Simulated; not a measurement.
# Nb2Cr4, LDA: a self-consistent calculation at fixed positions

Program: an electronic-structure code (development build), plane waves with its own PAW datasets. The cell matches entry 1524739 of the Crystallography Open Database, at 1.022 times its volume per atom.

## Input

Lengths are in Å, energies in eV and positions fractional. Keys for the starting density, mixing and convergence are left out.

```yaml
crystal:
  lattice:
    - [0.0, 3.51273346, 3.51273346]
    - [3.51273346, 0.0, 3.51273346]
    - [3.51273346, 3.51273346, 0.0]
  atoms:
    - { symbol: Nb, position: [0.0, 0.0, 0.0], spin: 1, spin_axis: [-0.85566, 0.41483, 0.30945] }
    - { symbol: Nb, position: [0.25, 0.25, 0.25], spin: 1, spin_axis: [-0.26024, 0.72687, -0.63556] }
    - { symbol: Cr, position: [0.625, 0.625, 0.625], spin: 3, spin_axis: [0.50998, 0.28903, -0.81018] }
    - { symbol: Cr, position: [0.125, 0.625, 0.625], spin: 3, spin_axis: [-0.22398, 0.15866, -0.96159] }
    - { symbol: Cr, position: [0.625, 0.625, 0.125], spin: 3, spin_axis: [0.89927, 0.43399, -0.05447] }
    - { symbol: Cr, position: [0.625, 0.125, 0.625], spin: 3, spin_axis: [0.3534, -0.38758, -0.8514] }
kpoints:
  mp_grid: { grid: [5, 5, 5], shift: [0.0, 0.0, 0.0] }
magnetization:
  noncollinear: true
  spin_orbit: false
scf:
  occupations: { method: fermi_dirac }
hamiltonian:
  pseudopotentials: { kind: paw }
  xc: lda
basis:
  ecutwfc: 420
```

## Result

- Free energy: -22177.1934 eV per cell, -3696.1989 eV per atom (its zero depends on the PAW datasets)
- Energy extrapolated to zero smearing: -22177.0848 eV per cell
- Valence electrons: 82
- k-points at the start of the run: 125
- Spin: spinor wavefunctions, with every site's spin moment under 0.01 μB

Electrons near each atom are the smooth valence density's integral over a sphere (radii in Å: Nb 1.40, Cr 1.40). The spheres may overlap, only waves up to 11 Å⁻¹ are summed, and the values aren't ionic charges.

| Atom | Electrons |
|---|---|
| Nb 1 | 11.30 |
| Nb 2 | 11.30 |
| Cr 3 | 13.84 |
| Cr 4 | 13.84 |
| Cr 5 | 13.84 |
| Cr 6 | 13.84 |

Long-wave Fourier components of the smooth valence density, as its integral over the cell times exp(-iG·r), in electrons:

| h k l | d, Å | Re | Im |
|---|---|---|---|
| 0 1 0 | 4.056 | -6.80 | 6.80 |
| 1 0 0 | 4.056 | -6.80 | 6.80 |
| 0 0 1 | 4.056 | -6.80 | 6.80 |
| 1 1 1 | 4.056 | -6.80 | -6.80 |
| 1 -1 0 | 2.484 | 10.6 | 0.00 |
| 0 1 -1 | 2.484 | 10.6 | 0.00 |
| 1 0 -1 | 2.484 | 10.6 | 0.00 |
| 1 2 1 | 2.484 | 10.6 | 0.00 |
| 2 1 1 | 2.484 | 10.6 | 0.00 |
| 1 1 2 | 2.484 | 10.6 | 0.00 |
| 0 2 1 | 2.118 | 13.9 | 13.9 |
| 1 2 0 | 2.118 | 13.9 | 13.9 |
| 1 -1 1 | 2.118 | 13.9 | -13.9 |
| 1 -1 -1 | 2.118 | 13.9 | 13.9 |

This state isn't known to be the ground state.
